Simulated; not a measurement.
# PdSb2Ag2, a composed functional: a self-consistent calculation at fixed positions

Program: an electronic-structure code (development build), plane waves with its own PAW datasets. The cell is a known structure type with other elements put in, at an estimated volume. It was generated, and needn't be a real material.

## Input

Lengths are in Å, energies in eV and positions fractional. Keys for the starting density, mixing and convergence are left out.

```yaml
crystal:
  lattice:
    - [0.0, 3.50076301, 0.0]
    - [5.30139785, 0.0, 0.0]
    - [2.65069893, 1.75038201, -5.75948202]
  atoms:
    - { symbol: Pd, position: [0.0, 0.0, 0.0] }
    - { symbol: Sb, position: [0.3627, 0.8627, 0.2746] }
    - { symbol: Sb, position: [0.6373, 0.1373, 0.7254] }
    - { symbol: Ag, position: [0.35758, 0.35758, 0.28484] }
    - { symbol: Ag, position: [0.64242, 0.64242, 0.71516] }
kpoints:
  mp_grid: { grid: [5, 4, 3], shift: [0.0, 0.0, 0.0] }
magnetization:
  spin_polarized: false
scf:
  occupations: { method: tetrahedron }
  lower_state_search: "off"
hamiltonian:
  pseudopotentials: { kind: paw }
  xc: { exchange: r2scan, correlation: pbesol }
basis:
  ecutwfc: 500
```

## Result

- Free energy: -35233.0779 eV per cell, -7046.6156 eV per atom (its zero depends on the PAW datasets)
- Valence electrons: 86
- k-points at the start of the run: 31
- Spin: not polarised

Electrons near each atom are the smooth valence density's integral over a sphere (radii in Å: Pd 1.40, Sb 1.40, Ag 1.40). The spheres may overlap, only waves up to 11 Å⁻¹ are summed, and the values aren't ionic charges.

| Atom | Electrons |
|---|---|
| Pd 1 | 18.05 |
| Sb 2 | 13.50 |
| Sb 3 | 13.50 |
| Ag 4 | 18.08 |
| Ag 5 | 18.08 |

Long-wave Fourier components of the smooth valence density, as its integral over the cell times exp(-iG·r), in electrons:

| h k l | d, Å | Re | Im |
|---|---|---|---|
| 0 0 1 | 5.760 | 4.63 | 0.00 |
| 0 1 0 | 4.816 | 10.5 | 0.00 |
| 0 1 1 | 4.816 | 10.4 | 0.00 |
| 1 0 0 | 3.349 | -16.9 | 0.00 |
| 1 0 1 | 3.349 | -16.9 | 0.00 |
| 0 1 -1 | 3.110 | 19.8 | 0.00 |
| 0 1 2 | 3.110 | 19.8 | 0.00 |
| 1 1 1 | 2.921 | 18.9 | 0.00 |
| 1 -1 0 | 2.921 | 18.9 | 0.00 |
| 0 0 2 | 2.880 | -27.2 | 0.00 |
| 0 2 1 | 2.651 | 49.1 | 0.00 |
| 1 1 0 | 2.605 | 7.82 | 0.00 |
| 1 1 2 | 2.605 | 7.82 | 0.00 |
| 1 -1 1 | 2.605 | 7.82 | 0.00 |

This state isn't known to be the ground state.
